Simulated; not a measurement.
# MoGe2Rh2, a composed functional: a self-consistent calculation at fixed positions

Program: an electronic-structure code (development build), plane waves with its own PAW datasets. The cell is a known structure type with other elements put in, at an estimated volume. It was generated, and needn't be a real material.

## Input

Lengths are in Å, energies in eV and positions fractional. Keys for the starting density, mixing and convergence are left out.

```yaml
crystal:
  lattice:
    - [0.0, 3.913978, 0.0]
    - [3.913978, 0.0, 0.0]
    - [1.956989, 1.956989, -4.868386]
  atoms:
    - { symbol: Mo, position: [0.0, 0.0, 0.0] }
    - { symbol: Ge, position: [0.378, 0.378, 0.244] }
    - { symbol: Ge, position: [0.622, 0.622, 0.756] }
    - { symbol: Rh, position: [0.75, 0.25, 0.5] }
    - { symbol: Rh, position: [0.25, 0.75, 0.5] }
kpoints:
  mp_grid: { grid: [5, 5, 4], shift: [0.0, 0.0, 0.0] }
magnetization:
  spin_polarized: false
scf:
  occupations: { method: fermi_dirac, width: 0.0353 }
  lower_state_search: "off"
hamiltonian:
  pseudopotentials: { kind: paw }
  xc: { exchange: r2scan, correlation: pbe }
basis:
  ecutwfc: 500
```

## Result

- Free energy: -26400.5487 eV per cell, -5280.1097 eV per atom (its zero depends on the PAW datasets)
- Energy extrapolated to zero smearing: -26400.5412 eV per cell
- Valence electrons: 76
- k-points at the start of the run: 33
- Spin: not polarised

Electrons near each atom are the smooth valence density's integral over a sphere (radii in Å: Mo 1.40, Ge 1.40, Rh 1.40). The spheres may overlap, only waves up to 11 Å⁻¹ are summed, and the values aren't ionic charges.

| Atom | Electrons |
|---|---|
| Mo 1 | 12.28 |
| Ge 2 | 13.85 |
| Ge 3 | 13.85 |
| Rh 4 | 16.80 |
| Rh 5 | 16.80 |

Long-wave Fourier components of the smooth valence density, as its integral over the cell times exp(-iG·r), in electrons:

| h k l | d, Å | Re | Im |
|---|---|---|---|
| 0 0 1 | 4.868 | -16.5 | 0.00 |
| 0 1 0 | 3.632 | -6.25 | 0.00 |
| 0 1 1 | 3.632 | -6.25 | 0.00 |
| 1 0 0 | 3.632 | -6.25 | 0.00 |
| 1 0 1 | 3.632 | -6.25 | 0.00 |
| 1 1 1 | 2.768 | 5.43 | 0.00 |
| 1 -1 0 | 2.768 | 5.43 | 0.00 |
| 0 1 2 | 2.498 | 17.6 | 0.00 |
| 0 1 -1 | 2.498 | 17.6 | 0.00 |
| 1 0 2 | 2.498 | 17.6 | 0.00 |
| 1 0 -1 | 2.498 | 17.6 | 0.00 |
| 0 0 2 | 2.434 | 6.37 | 0.00 |
| 1 1 0 | 2.406 | 23.6 | 0.00 |
| 1 1 2 | 2.406 | 23.6 | 0.00 |

This state isn't known to be the ground state.
